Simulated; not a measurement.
# Al9Na3, LDA: a self-consistent calculation at fixed positions

Program: an electronic-structure code (development build), plane waves with its own PAW datasets. The cell is a known structure type with other elements put in, at an estimated volume. It was generated, and needn't be a real material.

## Input

Lengths are in Å, energies in eV and positions fractional. Keys for the starting density, mixing and convergence are left out.

```yaml
crystal:
  lattice:
    - [0.0, 5.572556, 0.0]
    - [5.572556, 0.0, 0.0]
    - [2.786278, 2.786278, -6.568036]
  atoms:
    - { symbol: Al, position: [0.3931, 0.6985, 0.2138] }
    - { symbol: Al, position: [0.3015, 0.6069, 0.7862] }
    - { symbol: Al, position: [0.3931, 0.0877, 0.2138] }
    - { symbol: Al, position: [0.9123, 0.6069, 0.7862] }
    - { symbol: Al, position: [0.2217, 0.428, 0.5566] }
    - { symbol: Al, position: [0.572, 0.7783, 0.4434] }
    - { symbol: Al, position: [0.2217, 0.0154, 0.5566] }
    - { symbol: Al, position: [0.9846, 0.7783, 0.4434] }
    - { symbol: Na, position: [0.8725, 0.3725, 0.255] }
    - { symbol: Na, position: [0.6275, 0.1275, 0.745] }
    - { symbol: Na, position: [0.0, 0.0, 0.0] }
    - { symbol: Al, position: [0.5, 0.5, 0.0] }
kpoints:
  mp_grid: { grid: [4, 4, 3], shift: [0.0, 0.0, 0.0] }
magnetization:
  spin_polarized: false
scf:
  occupations: { method: methfessel_paxton, width: 0.0179 }
  lower_state_search: "off"
hamiltonian:
  pseudopotentials: { kind: paw }
  xc: lda
basis:
  ecutwfc: 420
```

## Result

- Free energy: -9007.6955 eV per cell, -750.6413 eV per atom (its zero depends on the PAW datasets)
- Energy extrapolated to zero smearing: -9007.6955 eV per cell
- Valence electrons: 54
- k-points at the start of the run: 17
- Spin: not polarised

Electrons near each atom are the smooth valence density's integral over a sphere (radii in Å: Al 1.40, Na 1.40). The spheres may overlap, only waves up to 11 Å⁻¹ are summed, and the values aren't ionic charges.

| Atom | Electrons |
|---|---|
| Al 1 | 2.79 |
| Al 2 | 2.79 |
| Al 3 | 2.80 |
| Al 4 | 2.80 |
| Al 5 | 2.75 |
| Al 6 | 2.75 |
| Al 7 | 2.75 |
| Al 8 | 2.75 |
| Na 9 | 8.32 |
| Na 10 | 8.32 |
| Na 11 | 8.34 |
| Al 12 | 2.90 |

Long-wave Fourier components of the smooth valence density, as its integral over the cell times exp(-iG·r), in electrons:

| h k l | d, Å | Re | Im |
|---|---|---|---|
| 0 0 1 | 6.568 | 3.70 | 0.00 |
| 0 1 0 | 5.130 | 4.95 | -5.59 |
| 0 1 1 | 5.130 | 4.95 | 5.58 |
| 1 0 0 | 5.130 | 4.95 | 5.59 |
| 1 0 1 | 5.130 | 4.95 | -5.58 |
| 1 1 1 | 3.940 | -6.44 | 0.00 |
| 1 -1 0 | 3.940 | -6.44 | 0.00 |
| 0 1 2 | 3.443 | 5.37 | 8.34 |
| 0 1 -1 | 3.443 | 5.38 | -8.34 |
| 1 0 2 | 3.443 | 5.37 | -8.34 |
| 1 0 -1 | 3.443 | 5.38 | 8.34 |
| 1 1 0 | 3.379 | 7.09 | 0.00 |
| 1 1 2 | 3.379 | 7.09 | 0.00 |
| 1 -1 1 | 3.379 | 7.10 | 0.00 |

This state isn't known to be the ground state.
